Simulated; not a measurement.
# Bi2, PBE: a self-consistent calculation at fixed positions

Program: an electronic-structure code (development build), plane waves with its own PAW datasets. The system is an isolated atom, molecule or cluster in a periodic box.

## Input

Lengths are in Å, energies in eV and positions fractional. Keys for the starting density, mixing and convergence are left out.

```yaml
crystal:
  lattice:
    - [11.31561, 0.0, 0.0]
    - [0.0, 9.04058, 0.0]
    - [0.0, 0.0, 8.184172]
  atoms:
    - { symbol: Bi, position: [0.374311, 0.102727, 0.430899] }
    - { symbol: Bi, position: [0.210233, 0.7474, 0.439169] }
kpoints:
  mp_grid: { grid: [1, 1, 1], shift: [0.0, 0.0, 0.0] }
magnetization:
  spin_polarized: false
scf:
  occupations: { method: fermi_dirac }
  lower_state_search: "off"
hamiltonian:
  pseudopotentials: { kind: paw }
  xc: pbe
basis:
  ecutwfc: 420
```

## Result

- Free energy: -24788.2904 eV per cell, -12394.1452 eV per atom (its zero depends on the PAW datasets)
- Energy extrapolated to zero smearing: -24788.1843 eV per cell
- Valence electrons: 30
- k-points at the start of the run: 1
- Spin: not polarised

Electrons near each atom are the smooth valence density's integral over a sphere (radii in Å: Bi 1.40). The spheres may overlap, only waves up to 11 Å⁻¹ are summed, and the values aren't ionic charges.

| Atom | Electrons |
|---|---|
| Bi 1 | 12.61 |
| Bi 2 | 12.61 |

Long-wave Fourier components of the smooth valence density, as its integral over the cell times exp(-iG·r), in electrons:

| h k l | d, Å | Re | Im |
|---|---|---|---|
| 1 0 0 | 11.316 | -6.48 | -23.8 |
| 0 1 0 | 9.041 | 10.9 | 5.54 |
| 0 0 1 | 8.184 | -24.8 | -10.7 |
| 1 1 0 | 7.063 | -0.27 | 1.29 |
| 1 -1 0 | 7.063 | -14.4 | -15.9 |
| 1 0 1 | 6.631 | -3.22 | 22.4 |
| 1 0 -1 | 6.631 | 13.7 | 17.2 |
| 0 1 1 | 6.067 | -7.40 | -8.94 |
| 0 1 -1 | 6.067 | -10.4 | -0.66 |
| 2 0 0 | 5.658 | -10.8 | 6.36 |
| 1 1 1 | 5.347 | 0.38 | -0.54 |
| 1 1 -1 | 5.347 | -0.38 | -1.84 |
| 1 -1 1 | 5.347 | 6.19 | 18.2 |
| 1 -1 -1 | 5.347 | 18.1 | 8.23 |

This state isn't known to be the ground state.
